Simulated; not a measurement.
# Pd3Se8Bi2S, PBE: a self-consistent calculation at fixed positions

Program: an electronic-structure code (development build), plane waves with its own PAW datasets. The cell is a crystal's, with a point defect. It was generated, and needn't be a real material.

## Input

Lengths are in Å, energies in eV and positions fractional. Keys for the starting density, mixing and convergence are left out.

```yaml
crystal:
  lattice:
    - [7.805838, 0.182906, 0.266987]
    - [-3.744518, 6.090558, -0.083032]
    - [0.282726, 0.061702, 8.145332]
  atoms:
    - { symbol: Pd, position: [0.503732, 0.9948, 0.002622] }
    - { symbol: Pd, position: [0.987624, 0.474343, 0.013584] }
    - { symbol: Pd, position: [0.506559, 0.506919, 0.996057] }
    - { symbol: Se, position: [0.163997, 0.814336, 0.17847] }
    - { symbol: Se, position: [0.183499, 0.348462, 0.190098] }
    - { symbol: Se, position: [0.658497, 0.835579, 0.18433] }
    - { symbol: Se, position: [0.818349, 0.166665, 0.818091] }
    - { symbol: Se, position: [0.34069, 0.185263, 0.82956] }
    - { symbol: Se, position: [0.801207, 0.653561, 0.825424] }
    - { symbol: Bi, position: [0.315572, 0.653937, 0.290793] }
    - { symbol: Bi, position: [0.659368, 0.332148, 0.695802] }
    - { symbol: Se, position: [0.335285, 0.669548, 0.595413] }
    - { symbol: Se, position: [0.668517, 0.333017, 0.419076] }
    - { symbol: S, position: [0.80927, 0.899863, 0.519039] }
kpoints:
  mp_grid: { grid: [3, 3, 3], shift: [0.5, 0.0, 0.0] }
magnetization:
  spin_polarized: false
scf:
  occupations: { method: fermi_dirac }
  lower_state_search: "off"
hamiltonian:
  pseudopotentials: { kind: paw }
  xc: pbe
basis:
  ecutwfc: 420
```

## Result

- Free energy: -90355.4332 eV per cell, -6453.9595 eV per atom (its zero depends on the PAW datasets)
- Energy extrapolated to zero smearing: -90355.2831 eV per cell
- Valence electrons: 218
- k-points at the start of the run: 14
- Spin: not polarised

Electrons near each atom are the smooth valence density's integral over a sphere (radii in Å: Pd 1.40, Se 1.40, Bi 1.40, S 1.32). The spheres may overlap, only waves up to 11 Å⁻¹ are summed, and the values aren't ionic charges.

| Atom | Electrons |
|---|---|
| Pd 1 | 17.20 |
| Pd 2 | 17.17 |
| Pd 3 | 17.41 |
| Se 4 | 15.26 |
| Se 5 | 15.61 |
| Se 6 | 15.07 |
| Se 7 | 15.15 |
| Se 8 | 15.16 |
| Se 9 | 15.28 |
| Bi 10 | 13.69 |
| Bi 11 | 13.53 |
| Se 12 | 14.86 |
| Se 13 | 15.14 |
| S 14 | 4.87 |

Long-wave Fourier components of the smooth valence density, as its integral over the cell times exp(-iG·r), in electrons:

| h k l | d, Å | Re | Im |
|---|---|---|---|
| 0 0 1 | 8.130 | 49.8 | -0.88 |
| 1 0 0 | 6.734 | -33.0 | 7.52 |
| 1 -1 0 | 6.447 | -25.6 | 6.52 |
| 0 1 0 | 6.176 | -29.9 | 1.06 |
| 1 0 1 | 5.364 | -31.4 | -8.50 |
| 1 -1 1 | 5.178 | 30.2 | 4.61 |
| 1 0 -1 | 5.025 | 32.3 | 2.64 |
| 0 1 1 | 4.950 | 29.1 | -0.37 |
| 1 -1 -1 | 4.934 | -25.9 | -4.81 |
| 0 1 -1 | 4.887 | -28.0 | -3.88 |
| 0 0 2 | 4.065 | -8.02 | -2.82 |
| 2 -1 0 | 3.892 | 4.73 | 4.36 |
| 1 1 0 | 3.715 | 5.63 | 4.06 |
| 2 -1 1 | 3.608 | -52.3 | -3.18 |

This state isn't known to be the ground state.
